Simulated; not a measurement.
# O8V2Yb2, r2SCAN: a self-consistent calculation at fixed positions

Program: an electronic-structure code (development build), plane waves with its own PAW datasets. The cell is strained, with displaced atoms. It was generated, and needn't be a real material.

## Input

Lengths are in Å, energies in eV and positions fractional. Keys for the starting density, mixing and convergence are left out.

```yaml
crystal:
  lattice:
    - [-3.48074674, 3.5026619, 3.17911967]
    - [3.41614235, -3.53168469, 3.13891189]
    - [3.46828869, 3.51922664, -3.21191589]
  atoms:
    - { symbol: O, position: [0.54092339, 0.35023408, 0.18765666] }
    - { symbol: O, position: [0.09765373, 0.40335273, 0.30666493] }
    - { symbol: O, position: [0.16039438, 0.3513449, 0.80932231] }
    - { symbol: O, position: [0.09804543, 0.79174981, 0.6952841] }
    - { symbol: O, position: [0.2115696, 0.91374358, 0.31574131] }
    - { symbol: O, position: [0.6472573, 0.45842666, 0.80903348] }
    - { symbol: O, position: [0.59821386, 0.90596817, 0.693934] }
    - { symbol: O, position: [0.64972415, 0.83958338, 0.19715041] }
    - { symbol: V, position: [0.50701945, 0.49673867, 0.00220817] }
    - { symbol: V, position: [0.25605746, 0.74957395, 0.50211809] }
    - { symbol: Yb, position: [0.00177818, 0.00925578, 0.00689668] }
    - { symbol: Yb, position: [0.75283862, 0.24402113, 0.49961939] }
kpoints:
  mp_grid: { grid: [4, 4, 4], shift: [0.5, 0.0, 0.0] }
magnetization:
  spin_polarized: false
scf:
  occupations: { method: fermi_dirac }
  lower_state_search: standard
hamiltonian:
  pseudopotentials: { kind: paw }
  xc: r2scan
basis:
  ecutwfc: 500
```

## Result

- Free energy: -38008.0172 eV per cell, -3167.3348 eV per atom (its zero depends on the PAW datasets)
- Energy extrapolated to zero smearing: -38007.7206 eV per cell
- Valence electrons: 122
- k-points at the start of the run: 32
- Spin: not polarised

Electrons near each atom are the smooth valence density's integral over a sphere (radii in Å: O 0.95, V 1.40, Yb 1.40). The spheres may overlap, only waves up to 11 Å⁻¹ are summed, and the values aren't ionic charges.

| Atom | Electrons |
|---|---|
| O 1 | 5.87 |
| O 2 | 5.88 |
| O 3 | 5.80 |
| O 4 | 5.78 |
| O 5 | 5.77 |
| O 6 | 5.88 |
| O 7 | 5.84 |
| O 8 | 5.87 |
| V 9 | 16.26 |
| V 10 | 15.60 |
| Yb 11 | 22.00 |
| Yb 12 | 21.96 |

Long-wave Fourier components of the smooth valence density, as its integral over the cell times exp(-iG·r), in electrons:

| h k l | d, Å | Re | Im |
|---|---|---|---|
| 1 -1 0 | 4.925 | 0.73 | 1.71 |
| 0 0 1 | 4.906 | 0.01 | -0.80 |
| 0 1 -1 | 4.718 | 5.69 | 5.94 |
| 1 0 -1 | 4.703 | 6.20 | -5.74 |
| 1 0 0 | 4.675 | 6.38 | 6.82 |
| 0 1 0 | 4.606 | 7.48 | -8.39 |
| 1 -1 1 | 3.511 | 58.3 | -2.37 |
| 1 -1 -1 | 3.442 | 57.4 | 0.21 |
| 1 1 -1 | 3.158 | 1.35 | -0.76 |
| 0 1 -2 | 2.819 | 2.63 | -2.72 |
| 2 -1 0 | 2.808 | 1.33 | -0.91 |
| 1 -2 1 | 2.805 | 2.52 | 3.70 |
| 1 0 -2 | 2.798 | 2.06 | 3.11 |
| 2 -1 -1 | 2.796 | 3.15 | 4.50 |

This state isn't known to be the ground state.
